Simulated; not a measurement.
# Cl8Zr2, r2SCAN: a self-consistent calculation at fixed positions

Program: an electronic-structure code (development build), plane waves with its own PAW datasets. The cell is strained, with displaced atoms. It was generated, and needn't be a real material.

## Input

Lengths are in Å, energies in eV and positions fractional. Keys for the starting density, mixing and convergence are left out.

```yaml
crystal:
  lattice:
    - [6.499926, -0.002418, 0.030268]
    - [-0.002816, 7.549754, -0.001581]
    - [-2.084764, -0.000475, 6.020081]
  atoms:
    - { symbol: Cl, position: [0.225974, 0.106803, 0.999924] }
    - { symbol: Cl, position: [0.785488, 0.108053, 0.510504] }
    - { symbol: Cl, position: [0.794508, 0.892984, 0.001763] }
    - { symbol: Cl, position: [0.219771, 0.879387, 0.500478] }
    - { symbol: Zr, position: [0.020825, 0.162091, 0.267272] }
    - { symbol: Zr, position: [0.002787, 0.83751, 0.739845] }
    - { symbol: Cl, position: [0.763475, 0.366147, 0.034536] }
    - { symbol: Cl, position: [0.256455, 0.348105, 0.47842] }
    - { symbol: Cl, position: [0.264134, 0.636136, 0.988307] }
    - { symbol: Cl, position: [0.75537, 0.616406, 0.535268] }
kpoints:
  mp_grid: { grid: [3, 3, 3], shift: [0.0, 0.0, 0.5] }
magnetization:
  spin_polarized: false
scf:
  occupations: { method: methfessel_paxton, width: 0.0861 }
  lower_state_search: "off"
hamiltonian:
  pseudopotentials: { kind: paw }
  xc: r2scan
basis:
  ecutwfc: 500
```

## Result

- Free energy: -17078.8431 eV per cell, -1707.8843 eV per atom (its zero depends on the PAW datasets)
- Energy extrapolated to zero smearing: -17078.8431 eV per cell
- Valence electrons: 80
- k-points at the start of the run: 14
- Spin: not polarised

Electrons near each atom are the smooth valence density's integral over a sphere (radii in Å: Cl 1.28, Zr 1.40). The spheres may overlap, only waves up to 11 Å⁻¹ are summed, and the values aren't ionic charges.

| Atom | Electrons |
|---|---|
| Cl 1 | 6.26 |
| Cl 2 | 6.26 |
| Cl 3 | 6.26 |
| Cl 4 | 6.29 |
| Zr 5 | 10.03 |
| Zr 6 | 9.88 |
| Cl 7 | 6.21 |
| Cl 8 | 6.32 |
| Cl 9 | 6.20 |
| Cl 10 | 6.21 |

Long-wave Fourier components of the smooth valence density, as the integral over the cell of the density times exp(-iG·r), in electrons:

| h k l | d, Å | Re | Im |
|---|---|---|---|
| 0 1 0 | 7.550 | 13.2 | -0.44 |
| 1 0 0 | 6.152 | 24.0 | -1.54 |
| 0 0 1 | 6.030 | -1.38 | 0.03 |
| 1 0 -1 | 5.233 | 0.22 | -0.17 |
| 1 -1 0 | 4.771 | 12.5 | -1.49 |
| 1 1 0 | 4.767 | 11.8 | -1.50 |
| 0 1 -1 | 4.712 | 16.0 | 0.67 |
| 0 1 1 | 4.710 | -16.9 | 1.24 |
| 1 -1 -1 | 4.301 | -15.9 | 1.15 |
| 1 1 -1 | 4.300 | 15.6 | -0.29 |
| 0 2 0 | 3.775 | -5.58 | -0.22 |
| 1 0 1 | 3.744 | -2.49 | 0.03 |
| 1 -1 1 | 3.355 | 8.10 | 0.23 |
| 1 1 1 | 3.353 | -9.76 | 0.90 |

This state isn't known to be the ground state.
